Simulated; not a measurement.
# Ag6Te4P2, r2SCAN with spin-orbit coupling: a self-consistent calculation at fixed positions

Program: an electronic-structure code (development build), plane waves with its own PAW datasets. The cell is a known structure type with other elements put in, then strained and with its atoms displaced. It was generated, and needn't be a real material.

## Input

Lengths are in Å, energies in eV and positions fractional. Keys for the starting density, mixing and convergence are left out.

```yaml
crystal:
  lattice:
    - [-0.079633, 4.390303, -0.003339]
    - [8.069942, -2.346467, 0.097712]
    - [3.190876, -0.055769, -7.749526]
  atoms:
    - { symbol: Ag, position: [0.677689, 0.38742, 0.537301] }
    - { symbol: Ag, position: [0.29546, 0.623896, 0.447773] }
    - { symbol: Te, position: [0.522005, 0.046703, 0.774865] }
    - { symbol: Te, position: [0.470898, 0.958898, 0.225118] }
    - { symbol: Te, position: [0.209609, 0.414555, 0.289627] }
    - { symbol: Te, position: [0.813752, 0.592944, 0.707839] }
    - { symbol: Ag, position: [0.074719, 0.125129, 0.593443] }
    - { symbol: Ag, position: [0.943543, 0.874608, 0.401826] }
    - { symbol: P, position: [0.124543, 0.256238, 0.962613] }
    - { symbol: P, position: [0.866672, 0.732633, 0.047734] }
    - { symbol: Ag, position: [0.583134, 0.162783, 0.37317] }
    - { symbol: Ag, position: [0.421118, 0.837678, 0.628496] }
kpoints:
  mp_grid: { grid: [4, 3, 3], shift: [0.5, 0.0, 0.5] }
magnetization:
  noncollinear: true
  spin_orbit: true
scf:
  occupations: { method: gaussian, width: 0.0158 }
hamiltonian:
  pseudopotentials: { kind: paw_fr }
  xc: r2scan
basis:
  ecutwfc: 500
```

## Result

- Free energy: -75020.6948 eV per cell, -6251.7246 eV per atom (its zero depends on the PAW datasets)
- Energy extrapolated to zero smearing: -75020.6941 eV per cell
- Valence electrons: 188
- k-points at the start of the run: 18
- Spin: spinor wavefunctions, with every site's spin moment under 0.01 μB

Electrons near each atom are the smooth valence density's integral over a sphere (radii in Å: Ag 1.40, Te 1.40, P 1.39). The spheres may overlap, only waves up to 11 Å⁻¹ are summed, and the values aren't ionic charges.

| Atom | Electrons |
|---|---|
| Ag 1 | 18.31 |
| Ag 2 | 18.34 |
| Te 3 | 14.28 |
| Te 4 | 14.33 |
| Te 5 | 14.16 |
| Te 6 | 14.15 |
| Ag 7 | 18.30 |
| Ag 8 | 18.32 |
| P 9 | 3.80 |
| P 10 | 3.81 |
| Ag 11 | 18.40 |
| Ag 12 | 18.38 |

Long-wave Fourier components of the smooth valence density, as its integral over the cell times exp(-iG·r), in electrons:

| h k l | d, Å | Re | Im |
|---|---|---|---|
| 0 0 1 | 7.787 | -82.4 | -2.21 |
| 0 1 0 | 7.459 | 20.0 | 0.98 |
| 0 1 1 | 6.782 | -4.13 | 0.41 |
| 0 1 -1 | 4.603 | 6.16 | -1.53 |
| 1 -1 0 | 4.250 | -23.5 | -3.93 |
| 1 0 0 | 4.171 | -21.4 | -3.13 |
| 0 1 2 | 4.135 | -10.3 | -2.32 |
| 0 2 1 | 3.986 | 23.5 | -0.79 |
| 1 -1 -1 | 3.906 | -9.84 | 2.40 |
| 0 0 2 | 3.894 | -2.43 | 2.03 |
| 1 0 1 | 3.847 | -9.82 | 1.77 |
| 0 2 0 | 3.729 | 12.7 | -1.60 |
| 1 -1 1 | 3.577 | 16.8 | 3.03 |
| 1 0 -1 | 3.527 | 16.6 | 1.27 |

A later search on this cell and these settings reached a state 49 meV per atom lower, so the state above isn't the ground state.
